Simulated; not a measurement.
# LaOs9Mg2, r2SCAN: a self-consistent calculation at fixed positions

Program: an electronic-structure code (development build), plane waves with its own PAW datasets. The cell is a slab in vacuum. It was generated, and needn't be a real material.

## Input

Lengths are in Å, energies in eV and positions fractional. Keys for the starting density, mixing and convergence are left out.

```yaml
crystal:
  lattice:
    - [8.86733, 0.0, 0.0]
    - [0.063611, 5.268895, 0.0]
    - [0.0, 0.0, 16.777603]
  atoms:
    - { symbol: La, position: [0.839397, 0.664439, 0.193266] }
    - { symbol: Os, position: [0.335855, 0.086934, 0.213902] }
    - { symbol: Os, position: [0.97804, 0.609008, 0.035116] }
    - { symbol: Os, position: [0.921097, 0.108235, 0.107894] }
    - { symbol: Os, position: [0.184564, 0.392361, 0.110633] }
    - { symbol: Os, position: [0.07521, 0.08297, 0.232521] }
    - { symbol: Os, position: [0.17991, 0.869682, 0.115249] }
    - { symbol: Os, position: [0.727486, 0.358014, 0.021322] }
    - { symbol: Os, position: [0.722221, 0.887639, 0.022512] }
    - { symbol: Os, position: [0.652512, 0.148509, 0.156366] }
    - { symbol: Mg, position: [0.404492, 0.112598, 0.020952] }
    - { symbol: Mg, position: [0.486114, 0.637751, 0.138636] }
kpoints:
  mp_grid: { grid: [2, 4, 1], shift: [0.0, 0.0, 0.0] }
magnetization:
  spin_polarized: false
scf:
  occupations: { method: fermi_dirac }
  lower_state_search: "off"
hamiltonian:
  pseudopotentials: { kind: paw }
  xc: r2scan
basis:
  ecutwfc: 500
```

## Result

- Free energy: -112677.6008 eV per cell, -9389.8001 eV per atom (its zero depends on the PAW datasets)
- Energy extrapolated to zero smearing: -112677.3563 eV per cell
- Valence electrons: 175
- k-points at the start of the run: 6
- Spin: not polarised

Electrons near each atom are the smooth valence density's integral over a sphere (radii in Å: La 1.40, Os 1.40, Mg 1.40). The spheres may overlap, only waves up to 11 Å⁻¹ are summed, and the values aren't ionic charges.

| Atom | Electrons |
|---|---|
| La 1 | 8.31 |
| Os 2 | 14.85 |
| Os 3 | 14.77 |
| Os 4 | 15.12 |
| Os 5 | 14.86 |
| Os 6 | 15.06 |
| Os 7 | 15.12 |
| Os 8 | 14.83 |
| Os 9 | 14.82 |
| Os 10 | 14.77 |
| Mg 11 | 8.76 |
| Mg 12 | 8.84 |

Long-wave Fourier components of the smooth valence density, as its integral over the cell times exp(-iG·r), in electrons:

| h k l | d, Å | Re | Im |
|---|---|---|---|
| 0 0 1 | 16.778 | 116 | -101 |
| 1 0 0 | 8.867 | 20.5 | 5.94 |
| 0 0 2 | 8.389 | 16.4 | -99.4 |
| 1 0 1 | 7.839 | 0.47 | 2.51 |
| 1 0 -1 | 7.839 | 23.7 | 29.4 |
| 1 0 2 | 6.094 | -2.68 | 15.8 |
| 1 0 -2 | 6.094 | 4.83 | 40.1 |
| 0 0 3 | 5.593 | -17.8 | -37.5 |
| 0 1 0 | 5.269 | 28.0 | -16.7 |
| 0 1 1 | 5.027 | -5.70 | -31.4 |
| 0 1 -1 | 5.027 | 21.9 | 19.0 |
| 1 0 3 | 4.730 | 8.53 | 14.0 |
| 1 0 -3 | 4.730 | -7.04 | 31.7 |
| 1 1 0 | 4.554 | -5.58 | -1.24 |

This state isn't known to be the ground state.
